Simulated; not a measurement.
# C2SiH6, PBE: a self-consistent calculation at fixed positions

Program: an electronic-structure code (development build), plane waves with its own PAW datasets. The system is an isolated atom, molecule or cluster in a periodic box.

## Input

Lengths are in Å, energies in eV and positions fractional. Keys for the starting density, mixing and convergence are left out.

```yaml
crystal:
  lattice:
    - [9.617309, 0.0, 0.0]
    - [0.0, 10.413234, 0.0]
    - [0.0, 0.0, 11.568877]
  atoms:
    - { symbol: C, position: [0.514490528, 0.436834944, 0.642171974] }
    - { symbol: C, position: [0.43800953, 0.431515376, 0.523790612] }
    - { symbol: Si, position: [0.460487131, 0.543332941, 0.42356778] }
    - { symbol: H, position: [0.499331315, 0.348002946, 0.68642486] }
    - { symbol: H, position: [0.623196485, 0.441232169, 0.617739173] }
    - { symbol: H, position: [0.470799034, 0.518329675, 0.686759928] }
    - { symbol: H, position: [0.376803515, 0.357664326, 0.496856119] }
    - { symbol: H, position: [0.390453943, 0.524519933, 0.313240072] }
    - { symbol: H, position: [0.542613397, 0.651997054, 0.44007281] }
kpoints:
  mp_grid: { grid: [1, 1, 1], shift: [0.0, 0.0, 0.0] }
magnetization:
  spin_polarized: false
scf:
  occupations: { method: gaussian, width: 0.0209 }
  lower_state_search: "off"
hamiltonian:
  pseudopotentials: { kind: paw }
  xc: pbe
basis:
  ecutwfc: 420
```

## Result

- Free energy: -1231.3487 eV per cell, -136.8165 eV per atom (its zero depends on the PAW datasets)
- Energy extrapolated to zero smearing: -1231.3487 eV per cell
- Valence electrons: 18
- k-points at the start of the run: 1
- Spin: not polarised

Electrons near each atom are the smooth valence density's integral over a sphere (radii in Å: C 1.06, Si 1.40, H 0.66). The spheres may overlap, only waves up to 11 Å⁻¹ are summed, and the values aren't ionic charges.

| Atom | Electrons |
|---|---|
| C 1 | 4.62 |
| C 2 | 4.39 |
| Si 3 | 4.35 |
| H 4 | 0.91 |
| H 5 | 0.88 |
| H 6 | 0.89 |
| H 7 | 0.96 |
| H 8 | 0.73 |
| H 9 | 0.77 |

Long-wave Fourier components of the smooth valence density, as its integral over the cell times exp(-iG·r), in electrons:

| h k l | d, Å | Re | Im |
|---|---|---|---|
| 0 0 1 | 11.569 | -13.2 | 3.05 |
| 0 1 0 | 10.413 | -15.0 | -2.99 |
| 1 0 0 | 9.617 | -15.6 | -2.51 |
| 0 1 1 | 7.740 | 13.9 | -0.45 |
| 0 1 -1 | 7.740 | 8.02 | 4.70 |
| 1 0 1 | 7.396 | 10.3 | -0.89 |
| 1 0 -1 | 7.396 | 12.6 | 5.16 |
| 1 1 0 | 7.065 | 12.5 | 4.75 |
| 1 -1 0 | 7.065 | 13.6 | -0.43 |
| 1 1 1 | 6.030 | -10.3 | -0.93 |
| 1 1 -1 | 6.030 | -7.16 | -6.19 |
| 1 -1 1 | 6.030 | -6.48 | 2.45 |
| 1 -1 -1 | 6.030 | -14.0 | -2.51 |
| 0 0 2 | 5.784 | 4.02 | -2.96 |

This state isn't known to be the ground state.
